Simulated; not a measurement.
# PbTe4Ag2Rb2, a composed functional: a self-consistent calculation at fixed positions

Program: an electronic-structure code (development build), plane waves with its own PAW datasets. The cell is a known structure type with other elements put in, at an estimated volume, with no exact symmetry. It was generated, and needn't be a real material.

## Input

Lengths are in Å, energies in eV and positions fractional. Keys for the starting density, mixing and convergence are left out.

```yaml
crystal:
  lattice:
    - [6.28857678, 0.09047605, 0.01897198]
    - [3.03888149, -7.94772412, -0.00042826]
    - [-0.01900134, -0.00852367, -6.47455256]
  atoms:
    - { symbol: Pb, position: [0.995915, 0.996273, 0.991437] }
    - { symbol: Te, position: [0.14108, 0.215706, 0.242996] }
    - { symbol: Te, position: [0.861929, 0.77963, 0.242741] }
    - { symbol: Te, position: [0.34577, 0.782805, 0.756623] }
    - { symbol: Te, position: [0.649837, 0.220317, 0.758627] }
    - { symbol: Ag, position: [0.001417, 0.002744, 0.498826] }
    - { symbol: Ag, position: [0.48612, 0.006356, 0.007712] }
    - { symbol: Rb, position: [0.499419, 0.50262, 0.262344] }
    - { symbol: Rb, position: [0.98916, 0.499307, 0.754148] }
kpoints:
  mp_grid: { grid: [3, 3, 3], shift: [0.0, 0.0, 0.0] }
magnetization:
  spin_polarized: false
scf:
  occupations: { method: gaussian, width: 0.1633 }
  lower_state_search: "off"
hamiltonian:
  pseudopotentials: { kind: paw }
  xc:
    exchange: { pbe: { weight: 1.0, kappa: 0.823, mu: 0.243 } }
    correlation: lyp
basis:
  ecutwfc: 420
```

## Result

- Free energy: -61695.9962 eV per cell, -6855.1107 eV per atom (its zero depends on the PAW datasets)
- Energy extrapolated to zero smearing: -61695.9745 eV per cell
- Valence electrons: 134
- k-points at the start of the run: 14
- Spin: not polarised

Electrons near each atom are the smooth valence density's integral over a sphere (radii in Å: Pb 1.40, Te 1.40, Ag 1.40, Rb 1.40). The spheres may overlap, only waves up to 11 Å⁻¹ are summed, and the values aren't ionic charges.

| Atom | Electrons |
|---|---|
| Pb 1 | 12.13 |
| Te 2 | 14.17 |
| Te 3 | 14.16 |
| Te 4 | 14.17 |
| Te 5 | 14.17 |
| Ag 6 | 18.05 |
| Ag 7 | 18.07 |
| Rb 8 | 7.44 |
| Rb 9 | 7.44 |

Long-wave Fourier components of the smooth valence density, as its integral over the cell times exp(-iG·r), in electrons:

| h k l | d, Å | Re | Im |
|---|---|---|---|
| 0 1 0 | 7.991 | 44.2 | -0.60 |
| 0 0 1 | 6.474 | 14.1 | -0.32 |
| 1 0 0 | 5.906 | 13.2 | -1.27 |
| 1 1 0 | 5.796 | 13.1 | -1.28 |
| 0 1 1 | 5.036 | 11.5 | -0.72 |
| 0 1 -1 | 5.024 | 11.1 | 0.20 |
| 1 0 -1 | 4.377 | -19.8 | 15.9 |
| 1 0 1 | 4.349 | -20.6 | -17.5 |
| 1 1 -1 | 4.328 | -21.5 | -21.1 |
| 1 1 1 | 4.309 | -21.1 | 21.6 |
| 1 -1 0 | 4.121 | 8.76 | -3.03 |
| 1 2 0 | 4.010 | 8.20 | -0.01 |
| 0 2 0 | 3.995 | 7.38 | -1.61 |
| 1 -1 -1 | 3.485 | -20.0 | 44.8 |

This state isn't known to be the ground state.
